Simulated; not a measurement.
# Rh6CaSn4, r2SCAN: a self-consistent calculation at fixed positions

Program: an electronic-structure code (development build), plane waves with its own PAW datasets. The cell is a known structure type with other elements put in, then strained and with its atoms displaced. It was generated, and needn't be a real material.

## Input

Lengths are in Å, energies in eV and positions fractional. Keys for the starting density, mixing and convergence are left out.

```yaml
crystal:
  lattice:
    - [7.556234, -0.056794, -0.211255]
    - [-3.827302, 6.564902, 0.201842]
    - [-0.11016, 0.057933, 3.946283]
  atoms:
    - { symbol: Rh, position: [0.528254, 0.457109, 0.994056] }
    - { symbol: Rh, position: [0.938619, 0.470828, 0.0058] }
    - { symbol: Rh, position: [0.527655, 0.0761, 0.998844] }
    - { symbol: Ca, position: [0.009428, 0.009153, 0.004664] }
    - { symbol: Sn, position: [0.828545, 0.197396, 0.48682] }
    - { symbol: Sn, position: [0.372097, 0.189186, 0.458638] }
    - { symbol: Sn, position: [0.80255, 0.627648, 0.510854] }
    - { symbol: Sn, position: [0.340686, 0.673184, 0.028488] }
    - { symbol: Rh, position: [0.20563, 0.814061, 0.499653] }
    - { symbol: Rh, position: [0.602251, 0.7954, 0.489258] }
    - { symbol: Rh, position: [0.20239, 0.414062, 0.503214] }
kpoints:
  mp_grid: { grid: [3, 3, 5], shift: [0.0, 0.0, 0.5] }
magnetization:
  spin_polarized: false
scf:
  occupations: { method: fermi_dirac }
  lower_state_search: "off"
hamiltonian:
  pseudopotentials: { kind: paw }
  xc: r2scan
basis:
  ecutwfc: 500
```

## Result

- Free energy: -64472.3290 eV per cell, -5861.1208 eV per atom (its zero depends on the PAW datasets)
- Energy extrapolated to zero smearing: -64472.2259 eV per cell
- Valence electrons: 168
- k-points at the start of the run: 23
- Spin: not polarised

Electrons near each atom are the smooth valence density's integral over a sphere (radii in Å: Rh 1.40, Ca 1.40, Sn 1.40). The spheres may overlap, only waves up to 11 Å⁻¹ are summed, and the values aren't ionic charges.

| Atom | Electrons |
|---|---|
| Rh 1 | 16.41 |
| Rh 2 | 16.34 |
| Rh 3 | 16.33 |
| Ca 4 | 8.49 |
| Sn 5 | 12.58 |
| Sn 6 | 12.68 |
| Sn 7 | 12.59 |
| Sn 8 | 12.76 |
| Rh 9 | 16.41 |
| Rh 10 | 16.50 |
| Rh 11 | 16.50 |

Long-wave Fourier components of the smooth valence density, as its integral over the cell times exp(-iG·r), in electrons:

| h k l | d, Å | Re | Im |
|---|---|---|---|
| 1 -1 0 | 6.575 | -14.0 | 2.81 |
| 0 1 0 | 6.534 | -16.2 | 3.22 |
| 1 0 0 | 6.497 | -16.3 | -6.35 |
| 0 0 1 | 3.940 | -12.8 | -5.26 |
| 1 -2 0 | 3.795 | -5.53 | -4.38 |
| 2 -1 0 | 3.773 | -9.30 | 4.51 |
| 1 1 0 | 3.750 | -7.09 | -2.36 |
| 1 -1 -1 | 3.478 | -11.0 | -10.2 |
| 1 0 -1 | 3.420 | -7.30 | 4.26 |
| 0 1 1 | 3.418 | -9.21 | -10.6 |
| 0 1 -1 | 3.332 | -7.31 | -7.84 |
| 1 0 1 | 3.320 | -11.5 | 8.02 |
| 1 -1 1 | 3.290 | -8.62 | -7.95 |
| 2 -2 0 | 3.287 | 0.51 | -3.55 |

This state isn't known to be the ground state.
